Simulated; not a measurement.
# Ni4Sn2Hf4, r2SCAN: a self-consistent calculation at fixed positions

Program: an electronic-structure code (development build), plane waves with its own PAW datasets. The cell is a known structure type with other elements put in, at an estimated volume. It was generated, and needn't be a real material.

## Input

Lengths are in Å, energies in eV and positions fractional. Keys for the starting density, mixing and convergence are left out.

```yaml
crystal:
  lattice:
    - [7.296646, 0.0, 0.0]
    - [0.0, 7.296646, 0.0]
    - [0.0, 0.0, 3.526005]
  atoms:
    - { symbol: Ni, position: [0.374, 0.874, 0.0] }
    - { symbol: Ni, position: [0.126, 0.374, 0.0] }
    - { symbol: Ni, position: [0.626, 0.126, 0.0] }
    - { symbol: Ni, position: [0.874, 0.626, 0.0] }
    - { symbol: Sn, position: [0.0, 0.0, 0.0] }
    - { symbol: Sn, position: [0.5, 0.5, 0.0] }
    - { symbol: Hf, position: [0.169, 0.669, 0.5] }
    - { symbol: Hf, position: [0.331, 0.169, 0.5] }
    - { symbol: Hf, position: [0.831, 0.331, 0.5] }
    - { symbol: Hf, position: [0.669, 0.831, 0.5] }
kpoints:
  mp_grid: { grid: [3, 3, 5], shift: [0.0, 0.0, 0.0] }
magnetization:
  spin_polarized: false
scf:
  occupations: { method: tetrahedron }
  lower_state_search: "off"
hamiltonian:
  pseudopotentials: { kind: paw }
  xc: r2scan
basis:
  ecutwfc: 500
```

## Result

- Free energy: -98395.2781 eV per cell, -9839.5278 eV per atom (its zero depends on the PAW datasets)
- Valence electrons: 204
- k-points at the start of the run: 9
- Spin: not polarised

Electrons near each atom are the smooth valence density's integral over a sphere (radii in Å: Ni 1.38, Sn 1.40, Hf 1.40). The spheres may overlap, only waves up to 11 Å⁻¹ are summed, and the values aren't ionic charges.

| Atom | Electrons |
|---|---|
| Ni 1 | 17.73 |
| Ni 2 | 17.73 |
| Ni 3 | 17.73 |
| Ni 4 | 17.73 |
| Sn 5 | 12.24 |
| Sn 6 | 12.24 |
| Hf 7 | 23.76 |
| Hf 8 | 23.76 |
| Hf 9 | 23.76 |
| Hf 10 | 23.76 |

Long-wave Fourier components of the smooth valence density, as its integral over the cell times exp(-iG·r), in electrons:

| h k l | d, Å | Re | Im |
|---|---|---|---|
| 1 1 0 | 5.160 | -30.6 | 0.00 |
| 1 -1 0 | 5.160 | -30.6 | 0.00 |
| 0 2 0 | 3.648 | -22.5 | 0.00 |
| 2 0 0 | 3.648 | -22.5 | 0.00 |
| 0 0 1 | 3.526 | 0.81 | 0.00 |
| 1 2 0 | 3.263 | -13.8 | 0.00 |
| 1 -2 0 | 3.263 | 13.8 | 0.00 |
| 2 1 0 | 3.263 | 13.8 | 0.00 |
| 2 -1 0 | 3.263 | -13.8 | 0.00 |
| 1 1 1 | 2.911 | 5.50 | 0.00 |
| 1 1 -1 | 2.911 | 5.50 | 0.00 |
| 1 -1 1 | 2.911 | 5.50 | 0.00 |
| 1 -1 -1 | 2.911 | 5.50 | 0.00 |
| 2 2 0 | 2.580 | 31.4 | 0.00 |

This state isn't known to be the ground state.
